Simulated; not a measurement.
# Te3Ho, r2SCAN: a self-consistent calculation at fixed positions

Program: an electronic-structure code (development build), plane waves with its own PAW datasets. The cell is a known structure type with other elements put in, then strained and with its atoms displaced. It was generated, and needn't be a real material.

## Input

Lengths are in Å, energies in eV and positions fractional. Keys for the starting density, mixing and convergence are left out.

```yaml
crystal:
  lattice:
    - [4.809878, 0.026809, 0.042399]
    - [0.026809, 4.80398, -0.021145]
    - [0.042399, -0.021145, 4.87766]
  atoms:
    - { symbol: Te, position: [0.026906, 0.512439, 0.527857] }
    - { symbol: Te, position: [0.482462, 0.01757, 0.501773] }
    - { symbol: Te, position: [0.507731, 0.48838, 0.980197] }
    - { symbol: Ho, position: [0.014895, 0.017959, 0.012891] }
kpoints:
  mp_grid: { grid: [4, 4, 4], shift: [0.0, 0.5, 0.5] }
magnetization:
  spin_polarized: false
scf:
  occupations: { method: fermi_dirac }
  lower_state_search: standard
hamiltonian:
  pseudopotentials: { kind: paw }
  xc: r2scan
basis:
  ecutwfc: 500
```

## Result

- Free energy: -32314.5683 eV per cell, -8078.6421 eV per atom (its zero depends on the PAW datasets)
- Energy extrapolated to zero smearing: -32314.3574 eV per cell
- Valence electrons: 69
- k-points at the start of the run: 32
- Spin: not polarised

Electrons near each atom are the smooth valence density's integral over a sphere (radii in Å: Te 1.40, Ho 1.40). The spheres may overlap, only waves up to 11 Å⁻¹ are summed, and the values aren't ionic charges.

| Atom | Electrons |
|---|---|
| Te 1 | 14.06 |
| Te 2 | 14.07 |
| Te 3 | 14.08 |
| Ho 4 | 18.82 |

Long-wave Fourier components of the smooth valence density, as its integral over the cell times exp(-iG·r), in electrons:

| h k l | d, Å | Re | Im |
|---|---|---|---|
| 0 0 1 | 4.877 | 4.49 | 2.54 |
| 1 0 0 | 4.809 | 4.24 | -4.51 |
| 0 1 0 | 4.804 | 4.31 | -3.27 |
| 1 0 1 | 3.455 | 4.58 | 1.21 |
| 0 1 -1 | 3.438 | 4.21 | 2.07 |
| 1 1 0 | 3.418 | 4.20 | -0.26 |
| 0 1 1 | 3.407 | 3.85 | -6.22 |
| 1 0 -1 | 3.395 | 4.25 | 2.75 |
| 1 -1 0 | 3.380 | 4.39 | -2.32 |
| 1 1 1 | 2.807 | 38.0 | -6.09 |
| 1 -1 1 | 2.802 | 38.8 | -1.25 |
| 1 1 -1 | 2.791 | 39.1 | -3.03 |
| 1 -1 -1 | 2.754 | 38.2 | 1.89 |
| 0 0 2 | 2.438 | 33.6 | -2.76 |

This state isn't known to be the ground state.
